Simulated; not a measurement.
# DyS2Rb, PBE: a self-consistent calculation at fixed positions

Program: an electronic-structure code (development build), plane waves with its own PAW datasets. The cell is disordered. It was generated, and needn't be a real material.

## Input

Lengths are in Å, energies in eV and positions fractional. Keys for the starting density, mixing and convergence are left out.

```yaml
crystal:
  lattice:
    - [4.861367, 1.353798, -0.388355]
    - [0.768639, 5.766985, -0.125617]
    - [0.938982, 0.742068, 4.285622]
  atoms:
    - { symbol: Dy, position: [0.045293, 0.777161, 0.872755] }
    - { symbol: S, position: [0.366118, 0.109058, 0.923521] }
    - { symbol: S, position: [0.57329, 0.828692, 0.536225] }
    - { symbol: Rb, position: [0.681921, 0.354173, 0.231996] }
kpoints:
  mp_grid: { grid: [4, 4, 4], shift: [0.5, 0.5, 0.5] }
magnetization:
  spin_polarized: false
scf:
  occupations: { method: fermi_dirac }
  lower_state_search: "off"
hamiltonian:
  pseudopotentials: { kind: paw }
  xc: pbe
basis:
  ecutwfc: 420
```

## Result

- Free energy: -15676.0504 eV per cell, -3919.0126 eV per atom (its zero depends on the PAW datasets)
- Energy extrapolated to zero smearing: -15675.6262 eV per cell
- Valence electrons: 41
- k-points at the start of the run: 32
- Spin: not polarised

Electrons near each atom are the smooth valence density's integral over a sphere (radii in Å: Dy 1.40, S 1.32, Rb 1.40). The spheres may overlap, only waves up to 11 Å⁻¹ are summed, and the values aren't ionic charges.

| Atom | Electrons |
|---|---|
| Dy 1 | 17.82 |
| S 2 | 5.22 |
| S 3 | 5.26 |
| Rb 4 | 7.51 |

Long-wave Fourier components of the smooth valence density, as the integral over the cell of the density times exp(-iG·r), in electrons:

| h k l | d, Å | Re | Im |
|---|---|---|---|
| 0 1 0 | 5.314 | 4.62 | 12.3 |
| 1 0 0 | 4.621 | 5.87 | -0.14 |
| 1 1 0 | 4.398 | 5.01 | 9.55 |
| 0 0 1 | 4.353 | 11.1 | 8.11 |
| 0 1 1 | 3.575 | -11.5 | 10.6 |
| 1 1 1 | 3.472 | -4.85 | 7.55 |
| 1 0 1 | 3.371 | 17.7 | 4.15 |
| 0 1 -1 | 3.192 | 14.7 | -1.03 |
| 1 0 -1 | 2.999 | 2.12 | -14.2 |
| 1 -1 0 | 2.978 | -3.45 | -16.3 |
| 1 1 -1 | 2.817 | 12.3 | 9.85 |
| 1 2 0 | 2.802 | -14.4 | 3.66 |
| 0 2 0 | 2.657 | -12.8 | 7.05 |
| 1 2 1 | 2.593 | -15.5 | 2.39 |

This state isn't known to be the ground state. Spin polarisation was switched off, and a magnetic state may lie much lower.
